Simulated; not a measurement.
# Pb2Ta6, r2SCAN: a self-consistent calculation at fixed positions

Program: an electronic-structure code (development build), plane waves with its own PAW datasets. The cell is a known structure type with other elements put in, at an estimated volume. It was generated, and needn't be a real material.

## Input

Lengths are in Å, energies in eV and positions fractional. Keys for the starting density, mixing and convergence are left out.

```yaml
crystal:
  lattice:
    - [5.192245, 0.0, 0.0]
    - [0.0, 5.192245, 0.0]
    - [0.0, 0.0, 5.192245]
  atoms:
    - { symbol: Pb, position: [0.0, 0.0, 0.0] }
    - { symbol: Pb, position: [0.5, 0.5, 0.5] }
    - { symbol: Ta, position: [0.25, 0.0, 0.5] }
    - { symbol: Ta, position: [0.5, 0.75, 0.0] }
    - { symbol: Ta, position: [0.75, 0.0, 0.5] }
    - { symbol: Ta, position: [0.5, 0.25, 0.0] }
    - { symbol: Ta, position: [0.0, 0.5, 0.75] }
    - { symbol: Ta, position: [0.0, 0.5, 0.25] }
kpoints:
  mp_grid: { grid: [4, 4, 4], shift: [0.0, 0.0, 0.0] }
magnetization:
  spin_polarized: false
scf:
  occupations: { method: fermi_dirac }
  lower_state_search: "off"
hamiltonian:
  pseudopotentials: { kind: paw }
  xc: r2scan
basis:
  ecutwfc: 500
```

## Result

- Free energy: -83505.4032 eV per cell, -10438.1754 eV per atom (its zero depends on the PAW datasets)
- Energy extrapolated to zero smearing: -83505.2982 eV per cell
- Valence electrons: 106
- k-points at the start of the run: 10
- Spin: not polarised

Electrons near each atom are the smooth valence density's integral over a sphere (radii in Å: Pb 1.40, Ta 1.40). The spheres may overlap, only waves up to 11 Å⁻¹ are summed, and the values aren't ionic charges.

| Atom | Electrons |
|---|---|
| Pb 1 | 12.60 |
| Pb 2 | 12.60 |
| Ta 3 | 11.46 |
| Ta 4 | 11.46 |
| Ta 5 | 11.46 |
| Ta 6 | 11.46 |
| Ta 7 | 11.46 |
| Ta 8 | 11.46 |

Long-wave Fourier components of the smooth valence density, as its integral over the cell times exp(-iG·r), in electrons:

| h k l | d, Å | Re | Im |
|---|---|---|---|
| 0 1 1 | 3.671 | 1.71 | 0.00 |
| 0 1 -1 | 3.671 | 1.71 | 0.00 |
| 1 0 1 | 3.671 | 1.71 | 0.00 |
| 1 0 -1 | 3.671 | 1.71 | 0.00 |
| 1 1 0 | 3.671 | 1.71 | 0.00 |
| 1 -1 0 | 3.671 | 1.71 | 0.00 |
| 0 0 2 | 2.596 | 23.7 | 0.00 |
| 0 2 0 | 2.596 | 23.7 | 0.00 |
| 2 0 0 | 2.596 | 23.7 | 0.00 |
| 0 1 2 | 2.322 | 18.0 | 0.00 |
| 0 1 -2 | 2.322 | 18.0 | 0.00 |
| 0 2 1 | 2.322 | -18.0 | 0.00 |
| 0 2 -1 | 2.322 | -18.0 | 0.00 |
| 1 0 2 | 2.322 | -18.0 | 0.00 |

This state isn't known to be the ground state.
